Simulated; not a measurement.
# Pt4Eu4Ge4, a composed functional +U: a self-consistent calculation at fixed positions

Program: an electronic-structure code (development build), plane waves with its own PAW datasets. The cell is strained, with displaced atoms. It was generated, and needn't be a real material.

## Input

Lengths are in Å, energies in eV and positions fractional. Keys for the starting density, mixing and convergence are left out.

```yaml
crystal:
  lattice:
    - [6.666404, 0.162905, 0.034624]
    - [0.162905, 6.527839, 0.039808]
    - [0.034624, 0.039808, 6.769351]
  atoms:
    - { symbol: Pt, position: [0.408533, 0.422202, 0.418111] }
    - { symbol: Pt, position: [0.082157, 0.58575, 0.913644] }
    - { symbol: Pt, position: [0.925162, 0.072726, 0.583495] }
    - { symbol: Pt, position: [0.578704, 0.921305, 0.080888] }
    - { symbol: Eu, position: [0.13705, 0.122619, 0.135958] }
    - { symbol: Eu, position: [0.372417, 0.862412, 0.626174] }
    - { symbol: Eu, position: [0.639047, 0.362945, 0.858207] }
    - { symbol: Eu, position: [0.867676, 0.631135, 0.36797] }
    - { symbol: Ge, position: [0.829774, 0.830958, 0.83104] }
    - { symbol: Ge, position: [0.669235, 0.171351, 0.326683] }
    - { symbol: Ge, position: [0.336878, 0.662746, 0.174127] }
    - { symbol: Ge, position: [0.158056, 0.338321, 0.661514] }
kpoints:
  mp_grid: { grid: [3, 3, 3], shift: [0.5, 0.0, 0.5] }
magnetization:
  spin_polarized: false
scf:
  occupations: { method: fermi_dirac, width: 0.0515 }
hamiltonian:
  pseudopotentials: { kind: paw }
  xc: { exchange: { slater: 0.41, rpbe: 0.59 }, correlation: pbe }
  hubbard:
    projectors: all-electron-ortho-atomic
    sites: [{ species: Eu, l: f, u_eff: 5.23 }]
basis:
  ecutwfc: 420
```

## Result

- Free energy: -101141.9214 eV per cell, -8428.4934 eV per atom (its zero depends on the PAW datasets)
- Energy extrapolated to zero smearing: -101141.8191 eV per cell
- Valence electrons: 196
- k-points at the start of the run: 14
- Spin: not polarised

Electrons near each atom are the smooth valence density's integral over a sphere (radii in Å: Pt 1.40, Eu 1.40, Ge 1.40). The spheres may overlap, only waves up to 11 Å⁻¹ are summed, and the values aren't ionic charges.

| Atom | Electrons |
|---|---|
| Pt 1 | 17.15 |
| Pt 2 | 17.09 |
| Pt 3 | 17.08 |
| Pt 4 | 17.07 |
| Eu 5 | 14.52 |
| Eu 6 | 14.52 |
| Eu 7 | 14.52 |
| Eu 8 | 14.53 |
| Ge 9 | 13.31 |
| Ge 10 | 13.14 |
| Ge 11 | 13.23 |
| Ge 12 | 13.21 |

Eigenvalues of the Hubbard occupation matrices (for one spin):

- Eu 5 4f: 0.01 0.01 0.01 0.16 1.00 1.00 1.00
- Eu 6 4f: 0.01 0.01 0.01 0.16 1.00 1.00 1.00
- Eu 7 4f: 0.00 0.01 0.01 0.17 1.00 1.00 1.00
- Eu 8 4f: 0.00 0.01 0.01 0.16 1.00 1.00 1.00

Long-wave Fourier components of the smooth valence density, as its integral over the cell times exp(-iG·r), in electrons:

| h k l | d, Å | Re | Im |
|---|---|---|---|
| 0 0 1 | 6.769 | -2.03 | -0.07 |
| 1 0 0 | 6.660 | 0.78 | -0.61 |
| 0 1 0 | 6.522 | 0.01 | 1.79 |
| 1 1 0 | 4.779 | 0.43 | 19.3 |
| 1 0 1 | 4.771 | -3.06 | 22.5 |
| 1 0 -1 | 4.724 | 1.02 | -18.9 |
| 0 1 1 | 4.724 | 1.34 | 17.7 |
| 0 1 -1 | 4.669 | 2.41 | 19.0 |
| 1 -1 0 | 4.549 | -0.78 | 19.7 |
| 1 1 1 | 3.933 | -15.8 | -3.54 |
| 1 1 -1 | 3.876 | -14.7 | 4.59 |
| 1 -1 -1 | 3.778 | -16.2 | -4.96 |
| 1 -1 1 | 3.773 | -16.4 | 1.02 |
| 0 0 2 | 3.384 | -2.40 | -0.29 |

This state isn't known to be the ground state.
